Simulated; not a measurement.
# Cu2Te2, PBE +U: a self-consistent calculation at fixed positions

Program: an electronic-structure code (development build), plane waves with its own PAW datasets. The cell is a known structure type with other elements put in, at an estimated volume. It was generated, and needn't be a real material.

## Input

Lengths are in Å, energies in eV and positions fractional. Keys for the starting density, mixing and convergence are left out.

```yaml
crystal:
  lattice:
    - [5.74416721, 2.8720836, 2.8720836]
    - [2.8720836, 5.74416721, 2.8720836]
    - [2.8720836, 2.8720836, 5.74416721]
  atoms:
    - { symbol: Cu, position: [0.0, 0.0, 0.0], spin: 1.0 }
    - { symbol: Cu, position: [0.5, 0.5, 0.5], spin: 1.0 }
    - { symbol: Te, position: [0.25, 0.25, 0.25] }
    - { symbol: Te, position: [0.75, 0.75, 0.75] }
kpoints:
  mp_grid: { grid: [5, 5, 5], shift: [0.5, 0.5, 0.5] }
magnetization:
  spin_polarized: true
scf:
  occupations: { method: fermi_dirac }
hamiltonian:
  pseudopotentials: { kind: paw }
  xc: pbe
  hubbard:
    projectors: all-electron-ortho-atomic
    sites: [{ species: Cu, l: d, u_eff: 6.04 }]
basis:
  ecutwfc: 420
```

## Result

- Free energy: -27208.8205 eV per cell, -6802.2051 eV per atom (its zero depends on the PAW datasets)
- Energy extrapolated to zero smearing: -27208.7793 eV per cell
- Valence electrons: 70
- k-points at the start of the run: 19
- Spin: collinear, with every site's spin moment under 0.01 μB

Electrons near each atom are the smooth valence density's integral over a sphere (radii in Å: Cu 1.40, Te 1.40). The spheres may overlap, only waves up to 11 Å⁻¹ are summed, and the values aren't ionic charges.

| Atom | Electrons |
|---|---|
| Cu 1 | 18.28 |
| Cu 2 | 18.28 |
| Te 3 | 13.90 |
| Te 4 | 13.90 |

Long-wave Fourier components of the smooth valence density, as the integral over the cell of the density times exp(-iG·r), in electrons:

| h k l | d, Å | Re | Im |
|---|---|---|---|
| 0 1 1 | 3.316 | 10.1 | 0.00 |
| 1 0 1 | 3.316 | 10.1 | 0.00 |
| 1 1 0 | 3.316 | 10.1 | 0.00 |
| 2 2 2 | 3.316 | 10.1 | 0.00 |
| 1 1 2 | 2.872 | 46.5 | 0.00 |
| 1 2 1 | 2.872 | 46.5 | 0.00 |
| 2 1 1 | 2.872 | 46.5 | 0.00 |
| 0 1 -1 | 2.031 | 35.4 | 0.00 |
| 1 0 -1 | 2.031 | 35.4 | 0.00 |
| 1 -1 0 | 2.031 | 35.4 | 0.00 |
| 2 3 3 | 2.031 | 35.4 | 0.00 |
| 3 2 3 | 2.031 | 35.4 | 0.00 |
| 3 3 2 | 2.031 | 35.4 | 0.00 |
| 0 0 2 | 1.732 | 10.5 | 0.00 |

This state isn't known to be the ground state.
